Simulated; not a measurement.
# Be4C2, PBE: a self-consistent calculation at fixed positions

Program: an electronic-structure code (development build), plane waves with its own PAW datasets. The cell is strained, with displaced atoms. It was generated, and needn't be a real material.

## Input

Lengths are in Å, energies in eV and positions fractional. Keys for the starting density, mixing and convergence are left out.

```yaml
crystal:
  lattice:
    - [-2.245127, -0.00142, 2.215734]
    - [2.24356, 0.031649, 2.214167]
    - [0.033069, 4.416052, 0.030229]
  atoms:
    - { symbol: Be, position: [0.990983, 0.488838, 0.244092] }
    - { symbol: Be, position: [0.504733, 0.987647, 0.75298] }
    - { symbol: Be, position: [0.992894, 0.509397, 0.751426] }
    - { symbol: Be, position: [0.508856, 0.01808, 0.24018] }
    - { symbol: C, position: [0.01589, 0.012298, 0.017065] }
    - { symbol: C, position: [0.502034, 0.507136, 0.516864] }
kpoints:
  mp_grid: { grid: [6, 6, 4], shift: [0.0, 0.0, 0.5] }
magnetization:
  spin_polarized: false
scf:
  occupations: { method: fermi_dirac }
  lower_state_search: "off"
hamiltonian:
  pseudopotentials: { kind: paw }
  xc: pbe
basis:
  ecutwfc: 420
```

## Result

- Free energy: -873.9869 eV per cell, -145.6645 eV per atom (its zero depends on the PAW datasets)
- Energy extrapolated to zero smearing: -873.9869 eV per cell
- Valence electrons: 16
- k-points at the start of the run: 72
- Spin: not polarised

Electrons near each atom are the smooth valence density's integral over a sphere (radii in Å: Be 1.31, C 1.06). The spheres may overlap, only waves up to 11 Å⁻¹ are summed, and the values aren't ionic charges.

| Atom | Electrons |
|---|---|
| Be 1 | 2.85 |
| Be 2 | 2.84 |
| Be 3 | 2.84 |
| Be 4 | 2.86 |
| C 5 | 4.08 |
| C 6 | 4.02 |

Long-wave Fourier components of the smooth valence density, as its integral over the cell times exp(-iG·r), in electrons:

| h k l | d, Å | Re | Im |
|---|---|---|---|
| 0 0 1 | 4.415 | 0.13 | 0.00 |
| 1 0 0 | 3.154 | -0.01 | -0.10 |
| 0 1 0 | 3.151 | 0.00 | -0.12 |
| 0 1 1 | 2.590 | 4.00 | -0.74 |
| 1 0 -1 | 2.567 | 4.08 | 0.22 |
| 1 0 1 | 2.566 | 4.05 | -0.70 |
| 0 1 -1 | 2.541 | 4.17 | 0.19 |
| 1 -1 0 | 2.244 | 2.41 | 0.01 |
| 1 1 0 | 2.215 | 2.35 | -0.40 |
| 0 0 2 | 2.208 | 2.28 | -0.76 |
| 1 -1 -1 | 2.013 | 0.01 | -0.06 |
| 1 1 1 | 1.991 | -0.03 | -0.16 |
| 1 -1 1 | 1.989 | -0.02 | -0.06 |
| 1 1 -1 | 1.969 | -0.01 | -0.14 |

This state isn't known to be the ground state.
